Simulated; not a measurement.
# I6Mo2, r2SCAN: a self-consistent calculation at fixed positions

Program: an electronic-structure code (development build), plane waves with its own PAW datasets. The cell is a known structure type with other elements put in, at an estimated volume. It was generated, and needn't be a real material.

## Input

Lengths are in Å, energies in eV and positions fractional. Keys for the starting density, mixing and convergence are left out.

```yaml
crystal:
  lattice:
    - [3.454999, -6.676785, 0.0]
    - [3.454999, -2.44447, -6.213216]
    - [8.178931, 0.0, 0.0]
  atoms:
    - { symbol: I, position: [0.38, 0.75, 0.75] }
    - { symbol: I, position: [0.12, 0.38, 0.75] }
    - { symbol: I, position: [0.75, 0.12, 0.75] }
    - { symbol: I, position: [0.62, 0.25, 0.25] }
    - { symbol: I, position: [0.88, 0.62, 0.25] }
    - { symbol: I, position: [0.25, 0.88, 0.25] }
    - { symbol: Mo, position: [0.0, 0.0, 0.0] }
    - { symbol: Mo, position: [0.5, 0.5, 0.5] }
kpoints:
  mp_grid: { grid: [3, 3, 3], shift: [0.0, 0.0, 0.5] }
magnetization:
  spin_polarized: false
scf:
  occupations: { method: fermi_dirac }
  lower_state_search: "off"
hamiltonian:
  pseudopotentials: { kind: paw }
  xc: r2scan
basis:
  ecutwfc: 500
```

## Result

- Free energy: -55101.8359 eV per cell, -6887.7295 eV per atom (its zero depends on the PAW datasets)
- Energy extrapolated to zero smearing: -55101.6112 eV per cell
- Valence electrons: 130
- k-points at the start of the run: 6
- Spin: not polarised

Electrons near each atom are the smooth valence density's integral over a sphere (radii in Å: I 1.40, Mo 1.40). The spheres may overlap, only waves up to 11 Å⁻¹ are summed, and the values aren't ionic charges.

| Atom | Electrons |
|---|---|
| I 1 | 15.04 |
| I 2 | 15.04 |
| I 3 | 15.04 |
| I 4 | 15.04 |
| I 5 | 15.04 |
| I 6 | 15.04 |
| Mo 7 | 12.12 |
| Mo 8 | 12.12 |

Long-wave Fourier components of the smooth valence density, as its integral over the cell times exp(-iG·r), in electrons:

| h k l | d, Å | Re | Im |
|---|---|---|---|
| 0 1 1 | 5.518 | 33.1 | 0.00 |
| 1 0 1 | 5.518 | 33.1 | 0.00 |
| 1 1 0 | 5.518 | 33.1 | 0.00 |
| 1 1 2 | 4.063 | 10.1 | 0.00 |
| 1 0 -1 | 4.063 | 10.1 | 0.00 |
| 0 1 -1 | 4.063 | 10.1 | 0.00 |
| 1 -1 0 | 3.759 | -15.7 | 0.00 |
| 2 1 1 | 3.759 | -15.7 | 0.00 |
| 1 2 1 | 3.759 | -15.7 | 0.00 |
| 0 0 2 | 3.466 | -50.3 | 0.00 |
| 2 1 2 | 3.304 | 53.5 | 0.00 |
| 1 2 2 | 3.304 | -53.5 | 0.00 |
| 1 -1 1 | 3.304 | -53.5 | 0.00 |
| 1 -1 -1 | 3.304 | 53.5 | 0.00 |

This state isn't known to be the ground state.
